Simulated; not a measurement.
# LaO6SbBa2, a composed functional: a self-consistent calculation at fixed positions

Program: an electronic-structure code (development build), plane waves with its own PAW datasets. The cell is a known structure type with other elements put in, at an estimated volume. It was generated, and needn't be a real material.

## Input

Lengths are in Å, energies in eV and positions fractional. Keys for the starting density, mixing and convergence are left out.

```yaml
crystal:
  lattice:
    - [0.0, 4.299896, 4.299896]
    - [4.299896, 0.0, 4.299896]
    - [4.299896, 4.299896, 0.0]
  atoms:
    - { symbol: La, position: [0.5, 0.5, 0.5] }
    - { symbol: O, position: [0.765, 0.235, 0.235] }
    - { symbol: O, position: [0.235, 0.765, 0.235] }
    - { symbol: O, position: [0.235, 0.765, 0.765] }
    - { symbol: O, position: [0.765, 0.235, 0.765] }
    - { symbol: O, position: [0.235, 0.235, 0.765] }
    - { symbol: O, position: [0.765, 0.765, 0.235] }
    - { symbol: Sb, position: [0.0, 0.0, 0.0] }
    - { symbol: Ba, position: [0.25, 0.25, 0.25] }
    - { symbol: Ba, position: [0.75, 0.75, 0.75] }
kpoints:
  mp_grid: { grid: [4, 4, 4], shift: [0.0, 0.0, 0.0] }
magnetization:
  spin_polarized: false
scf:
  occupations: { method: fermi_dirac }
  lower_state_search: "off"
hamiltonian:
  pseudopotentials: { kind: paw }
  xc: { exchange: { rpbe: 0.88, slater: 0.12 }, correlation: vwn5 }
basis:
  ecutwfc: 420
```

## Result

- Free energy: -28268.2118 eV per cell, -2826.8212 eV per atom (its zero depends on the PAW datasets)
- Energy extrapolated to zero smearing: -28268.2118 eV per cell
- Valence electrons: 82
- k-points at the start of the run: 8
- Spin: not polarised

Electrons near each atom are the smooth valence density's integral over a sphere (radii in Å: La 1.40, O 0.95, Sb 1.40, Ba 1.40). The spheres may overlap, only waves up to 11 Å⁻¹ are summed, and the values aren't ionic charges.

| Atom | Electrons |
|---|---|
| La 1 | 8.58 |
| O 2 | 5.75 |
| O 3 | 5.75 |
| O 4 | 5.75 |
| O 5 | 5.75 |
| O 6 | 5.75 |
| O 7 | 5.75 |
| Sb 8 | 13.76 |
| Ba 9 | 7.36 |
| Ba 10 | 7.36 |

Long-wave Fourier components of the smooth valence density, as the integral over the cell of the density times exp(-iG·r), in electrons:

| h k l | d, Å | Re | Im |
|---|---|---|---|
| 0 0 1 | 4.965 | 7.54 | 0.00 |
| 0 1 0 | 4.965 | 7.54 | 0.00 |
| 1 0 0 | 4.965 | 7.54 | 0.00 |
| 1 1 1 | 4.965 | 7.54 | 0.00 |
| 0 1 1 | 4.300 | 17.2 | 0.00 |
| 1 0 1 | 4.300 | 17.2 | 0.00 |
| 1 1 0 | 4.300 | 17.2 | 0.00 |
| 0 1 -1 | 3.041 | 11.1 | 0.00 |
| 1 0 -1 | 3.041 | 11.1 | 0.00 |
| 1 1 2 | 3.041 | 11.1 | 0.00 |
| 1 2 1 | 3.041 | 11.1 | 0.00 |
| 1 -1 0 | 3.041 | 11.1 | 0.00 |
| 2 1 1 | 3.041 | 11.1 | 0.00 |
| 0 1 2 | 2.593 | 3.85 | 0.00 |

This state isn't known to be the ground state.
